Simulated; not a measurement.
# Cs2I2Ag2Br2, PBE: a self-consistent calculation at fixed positions

Program: an electronic-structure code (development build), plane waves with its own PAW datasets. The cell is a known structure type with other elements put in, at an estimated volume. It was generated, and needn't be a real material.

## Input

Lengths are in Å, energies in eV and positions fractional. Keys for the starting density, mixing and convergence are left out.

```yaml
crystal:
  lattice:
    - [4.831166, 0.0, 0.0]
    - [2.415583, -7.830695, 0.0]
    - [0.0, 0.0, -7.638362]
  atoms:
    - { symbol: Cs, position: [0.39647, 0.20706, 0.25], spin: 0.125 }
    - { symbol: Cs, position: [0.60353, 0.79294, 0.75], spin: 0.125 }
    - { symbol: I, position: [0.29755, 0.4049, 0.75], spin: 0.125 }
    - { symbol: I, position: [0.70245, 0.5951, 0.25], spin: 0.125 }
    - { symbol: Ag, position: [0.88317, 0.23366, 0.75], spin: 0.125 }
    - { symbol: Ag, position: [0.11683, 0.76634, 0.25], spin: 0.125 }
    - { symbol: Br, position: [0.0, 0.0, 0.5], spin: 0.125 }
    - { symbol: Br, position: [0.0, 0.0, 0.0], spin: 0.125 }
kpoints:
  mp_grid: { grid: [4, 3, 3], shift: [0.5, 0.0, 0.5] }
magnetization:
  spin_polarized: true
scf:
  occupations: { method: fermi_dirac, width: 0.046 }
hamiltonian:
  pseudopotentials: { kind: paw }
  xc: pbe
basis:
  ecutwfc: 420
total_charge: 1.0
```

## Result

- Free energy: -47127.7940 eV per cell, -5890.9742 eV per atom (its zero depends on the PAW datasets)
- Energy extrapolated to zero smearing: -47127.7697 eV per cell
- Valence electrons: 103
- k-points at the start of the run: 12
- Spin: collinear, with every site's spin moment under 0.01 μB

Electrons near each atom are the smooth valence density's integral over a sphere (radii in Å: Cs 1.40, I 1.40, Ag 1.40, Br 1.40). The spheres may overlap, only waves up to 11 Å⁻¹ are summed, and the values aren't ionic charges.

| Atom | Electrons |
|---|---|
| Cs 1 | 6.68 |
| Cs 2 | 6.68 |
| I 3 | 15.05 |
| I 4 | 15.05 |
| Ag 5 | 17.95 |
| Ag 6 | 17.95 |
| Br 7 | 6.09 |
| Br 8 | 6.09 |

Long-wave Fourier components of the smooth valence density, as its integral over the cell times exp(-iG·r), in electrons:

| h k l | d, Å | Re | Im |
|---|---|---|---|
| 0 1 0 | 7.831 | -5.77 | 0.00 |
| 0 1 1 | 5.468 | 37.0 | 0.00 |
| 0 1 -1 | 5.468 | -37.0 | 0.00 |
| 1 0 0 | 4.617 | 16.5 | 0.00 |
| 1 1 0 | 4.617 | 16.5 | 0.00 |
| 1 0 1 | 3.951 | -1.79 | 0.00 |
| 1 0 -1 | 3.951 | 1.79 | 0.00 |
| 1 1 1 | 3.951 | 1.79 | 0.00 |
| 1 1 -1 | 3.951 | -1.79 | 0.00 |
| 0 2 0 | 3.915 | -19.2 | 0.00 |
| 0 0 2 | 3.819 | -53.7 | 0.00 |
| 1 2 0 | 3.546 | 11.9 | 0.00 |
| 1 -1 0 | 3.546 | 11.9 | 0.00 |
| 0 2 1 | 3.484 | -19.6 | 0.00 |

This state isn't known to be the ground state.
